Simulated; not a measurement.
# Cr2, PBE: a self-consistent calculation at fixed positions

Program: an electronic-structure code (development build), plane waves with its own PAW datasets. The cell is a known structure type with other elements put in, at an estimated volume. It was generated, and needn't be a real material.

## Input

Lengths are in Å, energies in eV and positions fractional. Keys for the starting density, mixing and convergence are left out.

```yaml
crystal:
  lattice:
    - [0.0, 1.953074, 1.953074]
    - [3.906148, 0.0, 3.906148]
    - [1.953074, 1.953074, 0.0]
  atoms:
    - { symbol: Cr, position: [0.0, 0.0, 0.0], spin: 2.49, spin_axis: [0.0, 0.0, 1.0] }
    - { symbol: Cr, position: [0.0, 0.5, 0.0], spin: 2.49, spin_axis: [0.86603, 0.0, -0.5] }
kpoints:
  mp_grid: { grid: [8, 4, 8], shift: [0.0, 0.0, 0.0] }
magnetization:
  noncollinear: true
  spin_orbit: false
scf:
  occupations: { method: fermi_dirac, width: 0.037 }
hamiltonian:
  pseudopotentials: { kind: paw }
  xc: pbe
basis:
  ecutwfc: 420
```

## Result

The moments were held by a constraint that the input above leaves out: spin_locking {"lock_directions": true}.

- Free energy: -6753.9495 eV per cell, -3376.9747 eV per atom (its zero depends on the PAW datasets)
- Energy extrapolated to zero smearing: -6753.9403 eV per cell
- Valence electrons: 28
- k-points at the start of the run: 256 (the crystal's symmetry wasn't imposed)
- Spin: spinor wavefunctions
- Total spin moment of the cell: about (1.2, 0.0, 0.7) μB

Electrons near each atom are the smooth valence density's integral over a sphere (radii in Å: Cr 1.40). The spheres may overlap, only waves up to 11 Å⁻¹ are summed, and the values aren't ionic charges. The spin moments are the program's own, under a smooth weight round each atom that overlaps its neighbours', so an atom can show some of a neighbour's spin and they needn't add up to the total.

| Atom | Electrons | Spin moment (x, y, z), μB |
|---|---|---|
| Cr 1 | 13.29 | 0.01, 0.00, 1.25 |
| Cr 2 | 13.29 | 1.09, 0.00, -0.61 |

Long-wave Fourier components of the smooth valence density, as its integral over the cell times exp(-iG·r), in electrons:

| h k l | d, Å | Re | Im |
|---|---|---|---|
| 0 2 0 | 2.255 | 14.8 | 0.00 |
| 1 0 0 | 2.255 | 14.8 | 0.00 |
| 0 0 1 | 2.255 | 14.8 | 0.00 |
| 1 2 1 | 2.255 | 14.8 | 0.00 |
| 0 2 1 | 1.953 | 12.7 | 0.00 |
| 1 0 1 | 1.953 | 12.7 | 0.00 |
| 1 2 0 | 1.953 | 12.7 | 0.00 |
| 0 2 -1 | 1.381 | 7.79 | 0.00 |
| 1 0 -1 | 1.381 | 7.79 | 0.00 |
| 1 -2 0 | 1.381 | 7.79 | 0.00 |
| 1 4 1 | 1.381 | 7.79 | 0.00 |
| 2 2 1 | 1.381 | 7.79 | 0.00 |
| 1 2 2 | 1.381 | 7.79 | 0.00 |
| 0 4 1 | 1.178 | 5.34 | 0.00 |
